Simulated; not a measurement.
# Rb2TeSe2O6, BLYP: a self-consistent calculation at fixed positions

Program: an electronic-structure code (development build), plane waves with its own PAW datasets. The cell is a known structure type with other elements put in, at an estimated volume. It was generated, and needn't be a real material.

## Input

Lengths are in Å, energies in eV and positions fractional. Keys for the starting density, mixing and convergence are left out.

```yaml
crystal:
  lattice:
    - [5.825911, 0.0, 0.0]
    - [-2.912955, 5.045392, 0.0]
    - [-2.912955, 1.681797, 6.934238]
  atoms:
    - { symbol: Rb, position: [0.80169, 0.19831, 0.40497] }
    - { symbol: Rb, position: [0.19831, 0.80169, 0.59503] }
    - { symbol: Te, position: [0.0, 0.0, 0.0] }
    - { symbol: Se, position: [0.63057, 0.36943, 0.89161] }
    - { symbol: Se, position: [0.36943, 0.63057, 0.10839] }
    - { symbol: O, position: [0.74897, 0.25103, 0.78901] }
    - { symbol: O, position: [0.74897, 0.70893, 0.78901] }
    - { symbol: O, position: [0.29107, 0.25103, 0.78901] }
    - { symbol: O, position: [0.25103, 0.74897, 0.21099] }
    - { symbol: O, position: [0.70893, 0.74897, 0.21099] }
    - { symbol: O, position: [0.25103, 0.29107, 0.21099] }
kpoints:
  mp_grid: { grid: [4, 4, 3], shift: [0.0, 0.0, 0.0] }
magnetization:
  spin_polarized: false
scf:
  occupations: { method: fermi_dirac }
  lower_state_search: "off"
hamiltonian:
  pseudopotentials: { kind: paw }
  xc: blyp
basis:
  ecutwfc: 420
```

## Result

- Free energy: -27926.4632 eV per cell, -2538.7694 eV per atom (its zero depends on the PAW datasets)
- Energy extrapolated to zero smearing: -27926.3869 eV per cell
- Valence electrons: 102
- k-points at the start of the run: 17
- Spin: not polarised

Electrons near each atom are the smooth valence density's integral over a sphere (radii in Å: Rb 1.40, Te 1.40, Se 1.40, O 0.95). The spheres may overlap, only waves up to 11 Å⁻¹ are summed, and the values aren't ionic charges.

| Atom | Electrons |
|---|---|
| Rb 1 | 7.44 |
| Rb 2 | 7.44 |
| Te 3 | 13.95 |
| Se 4 | 16.92 |
| Se 5 | 16.92 |
| O 6 | 5.75 |
| O 7 | 5.75 |
| O 8 | 5.75 |
| O 9 | 5.75 |
| O 10 | 5.75 |
| O 11 | 5.75 |

Long-wave Fourier components of the smooth valence density, as its integral over the cell times exp(-iG·r), in electrons:

| h k l | d, Å | Re | Im |
|---|---|---|---|
| 0 0 1 | 6.934 | 32.6 | 0.00 |
| 0 1 0 | 4.903 | -4.40 | 0.00 |
| 1 0 0 | 4.903 | -4.40 | 0.00 |
| 1 -1 -1 | 4.903 | -4.42 | 0.00 |
| 0 1 1 | 4.540 | 10.7 | 0.00 |
| 1 0 -1 | 4.540 | 10.7 | 0.00 |
| 1 -1 0 | 4.540 | 10.7 | 0.00 |
| 0 1 -1 | 3.621 | -20.3 | 0.00 |
| 1 0 1 | 3.621 | -20.3 | 0.00 |
| 1 -1 -2 | 3.621 | -20.3 | 0.00 |
| 0 0 2 | 3.467 | -6.92 | 0.00 |
| 0 1 2 | 3.210 | 38.1 | 0.00 |
| 1 0 -2 | 3.210 | 38.1 | 0.00 |
| 1 -1 1 | 3.210 | 38.1 | 0.00 |

This state isn't known to be the ground state.
